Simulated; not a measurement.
# Au3TaO4B2, PBE: a self-consistent calculation at fixed positions

Program: an electronic-structure code (development build), plane waves with its own PAW datasets. The cell is a stack of two films. It was generated, and needn't be a real material.

## Input

Lengths are in Å, energies in eV and positions fractional. Keys for the starting density, mixing and convergence are left out.

```yaml
crystal:
  lattice:
    - [4.101602, -0.008532, 0.02965]
    - [-0.008532, 4.10994, 0.001021]
    - [0.059575, 0.002052, 8.202209]
  atoms:
    - { symbol: Au, position: [0.237446, 0.0873, 0.110171] }
    - { symbol: Au, position: [0.176191, 0.582466, 0.435074] }
    - { symbol: Au, position: [0.727477, 0.539198, 0.118387] }
    - { symbol: Ta, position: [0.732636, 0.071513, 0.415481] }
    - { symbol: O, position: [0.792635, 0.372932, 0.781335] }
    - { symbol: O, position: [0.834485, 0.842714, 0.62137] }
    - { symbol: O, position: [0.263591, 0.866299, 0.795153] }
    - { symbol: O, position: [0.226074, 0.345336, 0.634128] }
    - { symbol: B, position: [0.565151, 0.09235, 0.912155] }
    - { symbol: B, position: [0.058237, 0.09929, 0.707125] }
kpoints:
  mp_grid: { grid: [5, 5, 3], shift: [0.0, 0.5, 0.0] }
magnetization:
  spin_polarized: false
scf:
  occupations: { method: fermi_dirac }
  lower_state_search: "off"
hamiltonian:
  pseudopotentials: { kind: paw }
  xc: pbe
basis:
  ecutwfc: 420
```

## Result

- Free energy: -51953.8884 eV per cell, -5195.3888 eV per atom (its zero depends on the PAW datasets)
- Energy extrapolated to zero smearing: -51953.8331 eV per cell
- Valence electrons: 100
- k-points at the start of the run: 38
- Spin: not polarised

Electrons near each atom are the smooth valence density's integral over a sphere (radii in Å: Au 1.40, Ta 1.40, O 0.95, B 1.15). The spheres may overlap, only waves up to 11 Å⁻¹ are summed, and the values aren't ionic charges.

| Atom | Electrons |
|---|---|
| Au 1 | 17.84 |
| Au 2 | 18.07 |
| Au 3 | 17.70 |
| Ta 4 | 10.93 |
| O 5 | 5.52 |
| O 6 | 5.70 |
| O 7 | 5.66 |
| O 8 | 5.87 |
| B 9 | 2.47 |
| B 10 | 4.77 |

Long-wave Fourier components of the smooth valence density, as its integral over the cell times exp(-iG·r), in electrons:

| h k l | d, Å | Re | Im |
|---|---|---|---|
| 0 0 1 | 8.202 | -3.27 | -12.6 |
| 0 1 0 | 4.110 | -3.93 | -2.33 |
| 1 0 0 | 4.101 | 8.85 | -5.34 |
| 0 0 2 | 4.101 | 7.52 | -15.3 |
| 1 0 1 | 3.690 | -8.54 | 6.61 |
| 0 1 1 | 3.675 | 4.91 | -2.63 |
| 0 1 -1 | 3.674 | 4.62 | -10.8 |
| 1 0 -1 | 3.647 | -9.75 | 1.83 |
| 1 0 2 | 2.921 | 2.93 | -4.04 |
| 1 -1 0 | 2.909 | -1.48 | -9.68 |
| 0 1 2 | 2.904 | -7.80 | 2.47 |
| 0 1 -2 | 2.902 | 2.64 | 2.80 |
| 1 1 0 | 2.897 | -4.30 | -5.52 |
| 1 0 -2 | 2.879 | -0.66 | -4.11 |

This state isn't known to be the ground state.
